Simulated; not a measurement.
# Zr2S2Ge2, a composed functional: a self-consistent calculation at fixed positions

Program: an electronic-structure code (development build), plane waves with its own PAW datasets. The cell is a known structure type with other elements put in, then strained and with its atoms displaced. It was generated, and needn't be a real material.

## Input

Lengths are in Å, energies in eV and positions fractional. Keys for the starting density, mixing and convergence are left out.

```yaml
crystal:
  lattice:
    - [3.614108, -0.000749, 0.01492]
    - [-0.000749, 3.623223, -0.014847]
    - [0.033298, -0.033136, 8.188245]
  atoms:
    - { symbol: Zr, position: [0.012669, 0.51483, 0.2886] }
    - { symbol: Zr, position: [0.542318, 0.03236, 0.732471] }
    - { symbol: S, position: [0.000693, 0.506901, 0.609682] }
    - { symbol: S, position: [0.565308, 0.058836, 0.359408] }
    - { symbol: Ge, position: [0.038837, 0.995614, 0.018598] }
    - { symbol: Ge, position: [0.465075, 0.479784, 0.997455] }
kpoints:
  mp_grid: { grid: [5, 5, 3], shift: [0.5, 0.5, 0.5] }
magnetization:
  spin_polarized: false
scf:
  occupations: { method: fermi_dirac }
  lower_state_search: "off"
hamiltonian:
  pseudopotentials: { kind: paw }
  xc: { exchange: r2scan, correlation: pbe }
basis:
  ecutwfc: 500
```

## Result

- Free energy: -18812.6559 eV per cell, -3135.4426 eV per atom (its zero depends on the PAW datasets)
- Energy extrapolated to zero smearing: -18812.6339 eV per cell
- Valence electrons: 64
- k-points at the start of the run: 38
- Spin: not polarised

Electrons near each atom are the smooth valence density's integral over a sphere (radii in Å: Zr 1.40, S 1.32, Ge 1.40). The spheres may overlap, only waves up to 11 Å⁻¹ are summed, and the values aren't ionic charges.

| Atom | Electrons |
|---|---|
| Zr 1 | 10.08 |
| Zr 2 | 9.90 |
| S 3 | 5.52 |
| S 4 | 5.61 |
| Ge 5 | 13.28 |
| Ge 6 | 13.29 |

Long-wave Fourier components of the smooth valence density, as its integral over the cell times exp(-iG·r), in electrons:

| h k l | d, Å | Re | Im |
|---|---|---|---|
| 0 0 1 | 8.188 | 15.0 | -1.82 |
| 0 0 2 | 4.094 | 7.51 | -0.27 |
| 0 1 0 | 3.623 | -0.30 | -2.98 |
| 1 0 0 | 3.614 | 0.48 | -2.18 |
| 0 1 -1 | 3.323 | 0.44 | -7.52 |
| 1 0 1 | 3.316 | -3.08 | -15.3 |
| 0 1 1 | 3.303 | 2.42 | 6.70 |
| 1 0 -1 | 3.296 | -0.11 | 4.16 |
| 0 0 3 | 2.729 | 25.6 | -2.77 |
| 0 1 -2 | 2.724 | -1.95 | 1.50 |
| 1 0 2 | 2.720 | -0.06 | -8.38 |
| 0 1 2 | 2.702 | -0.76 | -1.81 |
| 1 0 -2 | 2.698 | 1.67 | -2.24 |
| 1 -1 0 | 2.559 | 3.90 | -1.33 |

This state isn't known to be the ground state.
